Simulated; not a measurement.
# Sn2As4Zn2, a composed functional: a self-consistent calculation at fixed positions

Program: an electronic-structure code (development build), plane waves with its own PAW datasets. The cell matches entry 2310651 of the Crystallography Open Database, at 1.046 times its volume per atom.

## Input

Lengths are in Å, energies in eV and positions fractional. Keys for the starting density, mixing and convergence are left out.

```yaml
crystal:
  lattice:
    - [0.0, 5.938379, 0.0]
    - [5.938379, 0.0, 0.0]
    - [2.969189, 2.969189, -5.938379]
  atoms:
    - { symbol: Sn, position: [0.5, 0.5, 0.0] }
    - { symbol: Sn, position: [0.25, 0.75, 0.5] }
    - { symbol: As, position: [0.375, 0.362, 0.75] }
    - { symbol: As, position: [0.638, 0.125, 0.25] }
    - { symbol: As, position: [0.875, 0.888, 0.75] }
    - { symbol: As, position: [0.112, 0.625, 0.25] }
    - { symbol: Zn, position: [0.0, 0.0, 0.0] }
    - { symbol: Zn, position: [0.75, 0.25, 0.5] }
kpoints:
  mp_grid: { grid: [2, 2, 2], shift: [0, 0, 0] }
magnetization:
  spin_polarized: false
scf:
  occupations: { method: fermi_dirac }
hamiltonian:
  pseudopotentials: { kind: paw }
  xc:
    exchange: pbe
    correlation: pbe
    exx: { coeff: 0.315, omega: 0.123 }
basis:
  ecutwfc: 420
```

## Result

The hybrid ran on the mesh above. Its free energy and density were then corrected to a 4×4×3 mesh, by adding the change that a PBE run showed between the two meshes.

- Free energy: -38129.2894 eV per cell, -4766.1612 eV per atom (its zero depends on the PAW datasets)
- Valence electrons: 112
- k-points at the start of the run: 4
- Spin: not polarised

Electrons near each atom are the smooth valence density's integral over a sphere (radii in Å: Sn 1.40, As 1.40, Zn 1.40). The spheres may overlap, only waves up to 11 Å⁻¹ are summed, and the values aren't ionic charges.

| Atom | Electrons |
|---|---|
| Sn 1 | 12.32 |
| Sn 2 | 12.32 |
| As 3 | 14.17 |
| As 4 | 14.17 |
| As 5 | 14.17 |
| As 6 | 14.17 |
| Zn 7 | 11.28 |
| Zn 8 | 11.28 |

Long-wave Fourier components of the smooth valence density, as its integral over the cell times exp(-iG·r), in electrons:

| h k l | d, Å | Re | Im |
|---|---|---|---|
| 0 1 0 | 5.311 | 0.65 | -0.65 |
| 0 1 1 | 5.311 | 0.65 | 0.65 |
| 1 0 0 | 5.311 | 0.65 | 0.65 |
| 1 0 1 | 5.311 | 0.65 | -0.65 |
| 1 1 0 | 3.429 | 36.1 | 43.6 |
| 1 -1 1 | 3.429 | 36.1 | 43.6 |
| 1 -1 -1 | 3.429 | 36.1 | -43.6 |
| 1 1 2 | 3.429 | 36.1 | -43.6 |
| 0 1 2 | 3.294 | -1.05 | 1.05 |
| 0 1 -1 | 3.294 | -1.05 | -1.05 |
| 1 0 2 | 3.294 | -1.05 | -1.05 |
| 1 0 -1 | 3.294 | -1.05 | 1.05 |
| 0 0 2 | 2.969 | -7.04 | 0.00 |
| 0 2 1 | 2.969 | -6.81 | 0.00 |

This state isn't known to be the ground state.
